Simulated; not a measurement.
# ZrCo2Al9, a composed functional: a self-consistent calculation at fixed positions

Program: an electronic-structure code (development build), plane waves with its own PAW datasets. The cell is a known structure type with other elements put in, at an estimated volume. It was generated, and needn't be a real material.

## Input

Lengths are in Å, energies in eV and positions fractional. Keys for the starting density, mixing and convergence are left out.

```yaml
crystal:
  lattice:
    - [7.6273039, 0.0, 0.0]
    - [-3.81365195, 6.6054387, 0.0]
    - [0.0, 0.0, 3.78019482]
  atoms:
    - { symbol: Zr, position: [0.0, 0.0, 0.0] }
    - { symbol: Co, position: [0.3333, 0.6667, 0.0] }
    - { symbol: Co, position: [0.6666, 0.3333, 0.0] }
    - { symbol: Al, position: [0.5, 0.0, 0.0] }
    - { symbol: Al, position: [0.5, 0.5, 0.0] }
    - { symbol: Al, position: [0.0, 0.5, 0.0] }
    - { symbol: Al, position: [0.21273, 0.42546, 0.5] }
    - { symbol: Al, position: [0.78727, 0.21273, 0.5] }
    - { symbol: Al, position: [0.57454, 0.78727, 0.5] }
    - { symbol: Al, position: [0.78727, 0.57454, 0.5] }
    - { symbol: Al, position: [0.21273, 0.78727, 0.5] }
    - { symbol: Al, position: [0.42546, 0.21273, 0.5] }
kpoints:
  mp_grid: { grid: [3, 3, 5], shift: [0.0, 0.0, 0.5] }
magnetization:
  spin_polarized: false
scf:
  occupations: { method: fermi_dirac }
  lower_state_search: "off"
hamiltonian:
  pseudopotentials: { kind: paw }
  xc:
    exchange: { pbe: { weight: 1.0, kappa: 1.172, mu: 0.2261 } }
    correlation: { pbe: { weight: 1.0, beta: 0.0895 } }
basis:
  ecutwfc: 420
```

## Result

- Free energy: -19293.3761 eV per cell, -1607.7813 eV per atom (its zero depends on the PAW datasets)
- Energy extrapolated to zero smearing: -19293.2891 eV per cell
- Valence electrons: 73
- k-points at the start of the run: 12
- Spin: not polarised

Electrons near each atom are the smooth valence density's integral over a sphere (radii in Å: Zr 1.40, Co 1.39, Al 1.40). The spheres may overlap, only waves up to 11 Å⁻¹ are summed, and the values aren't ionic charges.

| Atom | Electrons |
|---|---|
| Zr 1 | 9.71 |
| Co 2 | 17.57 |
| Co 3 | 17.57 |
| Al 4 | 2.68 |
| Al 5 | 2.68 |
| Al 6 | 2.68 |
| Al 7 | 2.34 |
| Al 8 | 2.34 |
| Al 9 | 2.34 |
| Al 10 | 2.34 |
| Al 11 | 2.34 |
| Al 12 | 2.34 |

Long-wave Fourier components of the smooth valence density, as its integral over the cell times exp(-iG·r), in electrons:

| h k l | d, Å | Re | Im |
|---|---|---|---|
| 1 0 0 | 6.605 | -9.93 | -0.01 |
| 1 -1 0 | 6.605 | -9.93 | -0.01 |
| 0 1 0 | 6.605 | -9.92 | 0.00 |
| 2 -1 0 | 3.814 | 33.9 | 0.02 |
| 1 1 0 | 3.814 | 33.9 | 0.01 |
| 1 -2 0 | 3.814 | 33.9 | 0.01 |
| 0 0 1 | 3.780 | 32.2 | 0.00 |
| 2 0 0 | 3.303 | -6.34 | -0.01 |
| 2 -2 0 | 3.303 | -6.34 | -0.01 |
| 0 2 0 | 3.303 | -6.35 | 0.00 |
| 1 0 1 | 3.281 | -7.02 | 0.00 |
| 1 0 -1 | 3.281 | -7.02 | 0.00 |
| 1 -1 1 | 3.281 | -7.02 | 0.00 |
| 1 -1 -1 | 3.281 | -7.02 | 0.00 |

This state isn't known to be the ground state.
